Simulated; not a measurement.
# Ag4Te6Hf2, r2SCAN: a self-consistent calculation at fixed positions

Program: an electronic-structure code (development build), plane waves with its own PAW datasets. The cell is a known structure type with other elements put in, then strained and with its atoms displaced. It was generated, and needn't be a real material.

## Input

Lengths are in Å, energies in eV and positions fractional. Keys for the starting density, mixing and convergence are left out.

```yaml
crystal:
  lattice:
    - [-0.001103, 4.124367, 0.013023]
    - [10.258136, -2.06493, -0.01219]
    - [0.918014, -0.023244, -7.254598]
  atoms:
    - { symbol: Ag, position: [0.995664, 0.899877, 0.145872] }
    - { symbol: Ag, position: [0.048602, 0.083356, 0.850015] }
    - { symbol: Te, position: [0.398851, 0.824452, 0.385332] }
    - { symbol: Te, position: [0.579612, 0.157971, 0.61587] }
    - { symbol: Te, position: [0.224144, 0.512581, 0.800691] }
    - { symbol: Te, position: [0.724989, 0.497558, 0.238683] }
    - { symbol: Ag, position: [0.33906, 0.57379, 0.409118] }
    - { symbol: Ag, position: [0.669862, 0.424679, 0.571815] }
    - { symbol: Te, position: [0.907802, 0.829999, 0.822206] }
    - { symbol: Te, position: [0.07344, 0.176301, 0.156996] }
    - { symbol: Hf, position: [0.306975, 0.691466, 0.059249] }
    - { symbol: Hf, position: [0.578992, 0.297019, 0.938766] }
kpoints:
  mp_grid: { grid: [5, 2, 3], shift: [0.0, 0.5, 0.0] }
magnetization:
  spin_polarized: false
scf:
  occupations: { method: fermi_dirac }
  lower_state_search: "off"
hamiltonian:
  pseudopotentials: { kind: paw }
  xc: r2scan
basis:
  ecutwfc: 500
```

## Result

- Free energy: -103853.7492 eV per cell, -8654.4791 eV per atom (its zero depends on the PAW datasets)
- Energy extrapolated to zero smearing: -103853.7343 eV per cell
- Valence electrons: 224
- k-points at the start of the run: 15
- Spin: not polarised

Electrons near each atom are the smooth valence density's integral over a sphere (radii in Å: Ag 1.40, Te 1.40, Hf 1.40). The spheres may overlap, only waves up to 11 Å⁻¹ are summed, and the values aren't ionic charges.

| Atom | Electrons |
|---|---|
| Ag 1 | 18.32 |
| Ag 2 | 18.37 |
| Te 3 | 14.26 |
| Te 4 | 14.19 |
| Te 5 | 14.27 |
| Te 6 | 14.49 |
| Ag 7 | 18.61 |
| Ag 8 | 18.42 |
| Te 9 | 14.28 |
| Te 10 | 14.33 |
| Hf 11 | 23.90 |
| Hf 12 | 23.88 |

Long-wave Fourier components of the smooth valence density, as its integral over the cell times exp(-iG·r), in electrons:

| h k l | d, Å | Re | Im |
|---|---|---|---|
| 0 1 0 | 10.176 | -19.1 | 2.40 |
| 0 0 1 | 7.254 | 32.9 | -0.96 |
| 0 1 1 | 6.294 | 52.4 | 5.06 |
| 0 1 -1 | 5.583 | -11.4 | -5.95 |
| 0 2 0 | 5.088 | -4.34 | -3.41 |
| 0 2 1 | 4.437 | -32.8 | -1.03 |
| 1 0 0 | 4.042 | -10.3 | -13.2 |
| 1 -1 0 | 4.042 | 7.40 | -10.7 |
| 0 2 -1 | 3.938 | -30.6 | -3.92 |
| 0 0 2 | 3.627 | 6.79 | 5.41 |
| 1 -1 -1 | 3.579 | 6.69 | -6.33 |
| 0 1 2 | 3.561 | -19.7 | -10.1 |
| 1 0 1 | 3.560 | 15.9 | -13.6 |
| 1 1 0 | 3.525 | 77.7 | 11.4 |

This state isn't known to be the ground state.
